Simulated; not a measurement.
# ScSnP2O8, r2SCAN: a self-consistent calculation at fixed positions

Program: an electronic-structure code (development build), plane waves with its own PAW datasets. The cell is a known structure type with other elements put in, then strained and with its atoms displaced. It was generated, and needn't be a real material.

## Input

Lengths are in Å, energies in eV and positions fractional. Keys for the starting density, mixing and convergence are left out.

```yaml
crystal:
  lattice:
    - [4.047458, 2.591226, -0.052722]
    - [4.045679, -2.588441, -0.048062]
    - [0.715032, 0.007203, -7.691346]
  atoms:
    - { symbol: Sc, position: [0.996478, 0.006347, 0.996778] }
    - { symbol: Sn, position: [0.995723, 0.011376, 0.496465] }
    - { symbol: P, position: [0.634578, 0.620296, 0.709181] }
    - { symbol: P, position: [0.373451, 0.382363, 0.291597] }
    - { symbol: O, position: [0.754634, 0.279718, 0.690029] }
    - { symbol: O, position: [0.709704, 0.239314, 0.311363] }
    - { symbol: O, position: [0.246959, 0.696663, 0.311549] }
    - { symbol: O, position: [0.276912, 0.772418, 0.674108] }
    - { symbol: O, position: [0.773713, 0.749141, 0.554109] }
    - { symbol: O, position: [0.249665, 0.228362, 0.437046] }
    - { symbol: O, position: [0.68427, 0.698806, 0.885338] }
    - { symbol: O, position: [0.332139, 0.322886, 0.128919] }
kpoints:
  mp_grid: { grid: [4, 4, 3], shift: [0.5, 0.5, 0.5] }
magnetization:
  spin_polarized: false
scf:
  occupations: { method: fermi_dirac }
  lower_state_search: "off"
hamiltonian:
  pseudopotentials: { kind: paw }
  xc: r2scan
total_charge: -1
basis:
  ecutwfc: 500
```

## Result

- Free energy: -14240.0313 eV per cell, -1186.6693 eV per atom (its zero depends on the PAW datasets)
- Energy extrapolated to zero smearing: -14239.9171 eV per cell
- Valence electrons: 84
- k-points at the start of the run: 24
- Spin: not polarised

Electrons near each atom are the smooth valence density's integral over a sphere (radii in Å: Sc 1.40, Sn 1.40, P 1.39, O 0.95). The spheres may overlap, only waves up to 11 Å⁻¹ are summed, and the values aren't ionic charges.

| Atom | Electrons |
|---|---|
| Sc 1 | 9.34 |
| Sn 2 | 13.16 |
| P 3 | 9.91 |
| P 4 | 12.30 |
| O 5 | 6.04 |
| O 6 | 6.09 |
| O 7 | 6.18 |
| O 8 | 5.98 |
| O 9 | 6.04 |
| O 10 | 6.11 |
| O 11 | 5.90 |
| O 12 | 6.13 |

Long-wave Fourier components of the smooth valence density, as its integral over the cell times exp(-iG·r), in electrons:

| h k l | d, Å | Re | Im |
|---|---|---|---|
| 0 0 1 | 7.682 | -16.3 | -0.97 |
| 1 0 0 | 4.357 | 8.56 | 0.53 |
| 0 1 0 | 4.355 | 9.20 | -0.99 |
| 1 1 0 | 4.024 | 20.0 | 1.10 |
| 1 0 1 | 3.888 | -18.1 | 2.10 |
| 0 1 1 | 3.881 | -17.4 | 1.63 |
| 0 0 2 | 3.841 | 6.95 | 0.62 |
| 1 1 1 | 3.729 | 9.61 | 0.11 |
| 0 1 -1 | 3.702 | 9.06 | -0.99 |
| 1 0 -1 | 3.698 | 8.94 | -0.46 |
| 1 1 -1 | 3.420 | -18.5 | 0.75 |
| 1 0 2 | 2.968 | 16.2 | 1.17 |
| 0 1 2 | 2.963 | 17.2 | 1.99 |
| 1 1 2 | 2.937 | -1.92 | -2.69 |

This state isn't known to be the ground state.
